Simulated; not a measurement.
# CuSe, PBE +U: a self-consistent calculation at fixed positions

Program: an electronic-structure code (development build), plane waves with its own PAW datasets. The cell is a known structure type with other elements put in, at an estimated volume. It was generated, and needn't be a real material.

## Input

Lengths are in Å, energies in eV and positions fractional. Keys for the starting density, mixing and convergence are left out.

```yaml
crystal:
  lattice:
    - [0.0, 2.66243076, 2.66243076]
    - [2.66243076, 0.0, 2.66243076]
    - [2.66243076, 2.66243076, 0.0]
  atoms:
    - { symbol: Cu, position: [0.0, 0.0, 0.0], spin: 1.0 }
    - { symbol: Se, position: [0.5, 0.5, 0.5] }
kpoints:
  mp_grid: { grid: [6, 6, 6], shift: [0.0, 0.0, 0.0] }
magnetization:
  spin_polarized: true
scf:
  occupations: { method: fermi_dirac, width: 0.096 }
hamiltonian:
  pseudopotentials: { kind: paw }
  xc: pbe
  hubbard:
    projectors: all-electron-ortho-atomic
    sites: [{ species: Cu, l: d, u_eff: 3.42 }]
basis:
  ecutwfc: 420
```

## Result

- Free energy: -12093.8212 eV per cell, -6046.9106 eV per atom (its zero depends on the PAW datasets)
- Energy extrapolated to zero smearing: -12093.7984 eV per cell
- Valence electrons: 35
- k-points at the start of the run: 16
- Spin: collinear, with every site's spin moment under 0.01 μB

Electrons near each atom are the smooth valence density's integral over a sphere (radii in Å: Cu 1.40, Se 1.40). The spheres may overlap, only waves up to 11 Å⁻¹ are summed, and the values aren't ionic charges.

| Atom | Electrons |
|---|---|
| Cu 1 | 18.38 |
| Se 2 | 14.93 |

Eigenvalues of the Hubbard occupation matrices (spin up; spin down):

- Cu 1 3d: 0.95 0.95 1.00 1.00 1.00; 0.95 0.95 1.00 1.00 1.00

Long-wave Fourier components of the smooth valence density, as the integral over the cell of the density times exp(-iG·r), in electrons:

| h k l | d, Å | Re | Im |
|---|---|---|---|
| 0 0 1 | 3.074 | 3.71 | 0.00 |
| 0 1 0 | 3.074 | 3.71 | 0.00 |
| 1 0 0 | 3.074 | 3.71 | 0.00 |
| 1 1 1 | 3.074 | 3.71 | 0.00 |
| 0 1 1 | 2.662 | 23.7 | 0.00 |
| 1 0 1 | 2.662 | 23.7 | 0.00 |
| 1 1 0 | 2.662 | 23.7 | 0.00 |
| 0 1 -1 | 1.883 | 18.2 | 0.00 |
| 1 0 -1 | 1.883 | 18.2 | 0.00 |
| 1 1 2 | 1.883 | 18.2 | 0.00 |
| 1 2 1 | 1.883 | 18.2 | 0.00 |
| 1 -1 0 | 1.883 | 18.2 | 0.00 |
| 2 1 1 | 1.883 | 18.2 | 0.00 |
| 0 1 2 | 1.605 | 3.24 | 0.00 |

This state isn't known to be the ground state.
